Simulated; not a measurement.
# Cr2Pb4O10, PBE: a self-consistent calculation at fixed positions

Program: an electronic-structure code (development build), plane waves with its own PAW datasets. The cell matches entry 1530438 of the Crystallography Open Database, at 0.986 times its volume per atom.

## Input

Lengths are in Å, energies in eV and positions fractional. Keys for the starting density, mixing and convergence are left out.

```yaml
crystal:
  lattice:
    - [0.0, 5.655429, 0.0]
    - [6.974996, -2.827715, 0.0]
    - [3.029959, 0.0, -6.430242]
  atoms:
    - { symbol: Cr, position: [0.1715, 0.343, 0.347] }
    - { symbol: Cr, position: [0.8285, 0.657, 0.653] }
    - { symbol: Pb, position: [0.5235, 0.047, 0.734] }
    - { symbol: Pb, position: [0.4765, 0.953, 0.266] }
    - { symbol: O, position: [0.4026, 0.3304, 0.2191] }
    - { symbol: O, position: [0.0722, 0.6696, 0.7809] }
    - { symbol: O, position: [0.5974, 0.6696, 0.7809] }
    - { symbol: O, position: [0.9278, 0.3304, 0.2191] }
    - { symbol: O, position: [0.2838, 0.5676, 0.3703] }
    - { symbol: O, position: [0.7162, 0.4324, 0.6297] }
    - { symbol: O, position: [0.25, 1.0, 0.0] }
    - { symbol: O, position: [0.75, 1.0, 0.0] }
    - { symbol: Pb, position: [0.1435, 0.287, 0.8925] }
    - { symbol: Pb, position: [0.8565, 0.713, 0.1075] }
    - { symbol: O, position: [0.0718, 0.1436, 0.5793] }
    - { symbol: O, position: [0.9282, 0.8564, 0.4207] }
kpoints:
  mp_grid: { grid: [4, 3, 3], shift: [0.0, 0.5, 0.0] }
magnetization:
  spin_polarized: false
scf:
  occupations: { method: fermi_dirac }
  lower_state_search: "off"
hamiltonian:
  pseudopotentials: { kind: paw }
  xc: pbe
basis:
  ecutwfc: 420
```

## Result

- Free energy: -60055.3579 eV per cell, -3753.4599 eV per atom (its zero depends on the PAW datasets)
- Energy extrapolated to zero smearing: -60055.3579 eV per cell
- Valence electrons: 144
- k-points at the start of the run: 19
- Spin: not polarised

Electrons near each atom are the smooth valence density's integral over a sphere (radii in Å: Cr 1.40, Pb 1.40, O 0.95). The spheres may overlap, only waves up to 11 Å⁻¹ are summed, and the values aren't ionic charges.

| Atom | Electrons |
|---|---|
| Cr 1 | 16.92 |
| Cr 2 | 16.92 |
| Pb 3 | 11.89 |
| Pb 4 | 11.89 |
| O 5 | 5.67 |
| O 6 | 5.67 |
| O 7 | 5.67 |
| O 8 | 5.67 |
| O 9 | 5.70 |
| O 10 | 5.70 |
| O 11 | 5.67 |
| O 12 | 5.67 |
| Pb 13 | 11.84 |
| Pb 14 | 11.84 |
| O 15 | 5.67 |
| O 16 | 5.67 |

Long-wave Fourier components of the smooth valence density, as its integral over the cell times exp(-iG·r), in electrons:

| h k l | d, Å | Re | Im |
|---|---|---|---|
| 0 0 1 | 6.430 | -0.31 | 0.00 |
| 0 1 0 | 6.310 | 0.44 | 0.00 |
| 0 1 1 | 5.945 | 3.55 | 0.00 |
| 1 0 0 | 5.161 | 11.6 | 0.00 |
| 1 -1 0 | 5.161 | 11.6 | 0.00 |
| 1 0 1 | 4.418 | -16.8 | 0.00 |
| 1 -1 -1 | 4.418 | -16.8 | 0.00 |
| 0 1 -1 | 3.771 | 19.0 | 0.00 |
| 1 -1 1 | 3.721 | 13.7 | 0.00 |
| 1 0 -1 | 3.721 | 13.7 | 0.00 |
| 0 1 2 | 3.539 | 23.6 | 0.00 |
| 1 1 1 | 3.526 | 3.67 | 0.00 |
| 1 -2 -1 | 3.526 | 3.67 | 0.00 |
| 0 2 1 | 3.479 | 31.7 | 0.00 |

This state isn't known to be the ground state.
